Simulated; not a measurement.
# C5Cl8, PBE: a self-consistent calculation at fixed positions

Program: an electronic-structure code (development build), plane waves with its own PAW datasets. The cell is a crystal's, with a point defect. It was generated, and needn't be a real material.

## Input

Lengths are in Å, energies in eV and positions fractional. Keys for the starting density, mixing and convergence are left out.

```yaml
crystal:
  lattice:
    - [-4.028628, 4.004601, 3.977106]
    - [3.920836, -4.011528, 3.876241]
    - [4.076428, 4.059327, -3.984033]
  atoms:
    - { symbol: C, position: [0.248305, 0.626859, 0.367772] }
    - { symbol: C, position: [0.394413, 0.267561, 0.623728] }
    - { symbol: C, position: [0.761675, 0.867974, 0.115223] }
    - { symbol: C, position: [0.118057, 0.751392, 0.894757] }
    - { symbol: C, position: [0.631435, 0.382085, 0.256327] }
    - { symbol: Cl, position: [0.166299, 0.181355, 0.169729] }
    - { symbol: Cl, position: [0.861466, 0.510232, 0.014735] }
    - { symbol: Cl, position: [0.50679, 0.0417, 0.358389] }
    - { symbol: Cl, position: [0.99957, 0.82382, 0.500272] }
    - { symbol: Cl, position: [0.335988, 0.501931, 0.015089] }
    - { symbol: Cl, position: [0.665986, 0.6496, 0.667072] }
    - { symbol: Cl, position: [0.005264, 0.322479, 0.51355] }
    - { symbol: Cl, position: [0.497899, 0.991978, 0.840759] }
kpoints:
  mp_grid: { grid: [3, 3, 3], shift: [0.0, 0.0, 0.5] }
magnetization:
  spin_polarized: false
scf:
  occupations: { method: gaussian, width: 0.0876 }
hamiltonian:
  pseudopotentials: { kind: paw }
  xc: pbe
basis:
  ecutwfc: 420
```

## Result

- Free energy: -9859.9128 eV per cell, -758.4548 eV per atom (its zero depends on the PAW datasets)
- Energy extrapolated to zero smearing: -9859.8851 eV per cell
- Valence electrons: 76
- k-points at the start of the run: 14
- Spin: not polarised

Electrons near each atom are the smooth valence density's integral over a sphere (radii in Å: C 1.06, Cl 1.28). The spheres may overlap, only waves up to 11 Å⁻¹ are summed, and the values aren't ionic charges.

| Atom | Electrons |
|---|---|
| C 1 | 2.79 |
| C 2 | 2.80 |
| C 3 | 2.78 |
| C 4 | 2.79 |
| C 5 | 2.81 |
| Cl 6 | 5.98 |
| Cl 7 | 5.98 |
| Cl 8 | 5.98 |
| Cl 9 | 5.99 |
| Cl 10 | 5.97 |
| Cl 11 | 5.97 |
| Cl 12 | 5.97 |
| Cl 13 | 5.98 |

Long-wave Fourier components of the smooth valence density, as its integral over the cell times exp(-iG·r), in electrons:

| h k l | d, Å | Re | Im |
|---|---|---|---|
| 0 0 1 | 5.711 | -0.29 | -3.74 |
| 1 0 -1 | 5.679 | 0.05 | 2.04 |
| 1 -1 0 | 5.644 | 0.06 | -4.28 |
| 0 1 -1 | 5.629 | 2.62 | 3.09 |
| 1 0 0 | 5.621 | -1.30 | -2.36 |
| 0 1 0 | 5.527 | -3.81 | 1.13 |
| 1 -1 1 | 4.032 | 1.66 | 0.90 |
| 1 -1 -1 | 3.997 | -2.03 | 1.66 |
| 1 1 -1 | 3.926 | -2.77 | 2.36 |
| 1 0 -2 | 3.303 | 8.23 | 3.00 |
| 0 1 -2 | 3.302 | -3.46 | -3.77 |
| 2 -1 -1 | 3.275 | 4.05 | -2.85 |
| 2 -1 0 | 3.273 | 8.76 | -0.97 |
| 1 0 1 | 3.268 | -4.58 | -2.91 |

This state isn't known to be the ground state.
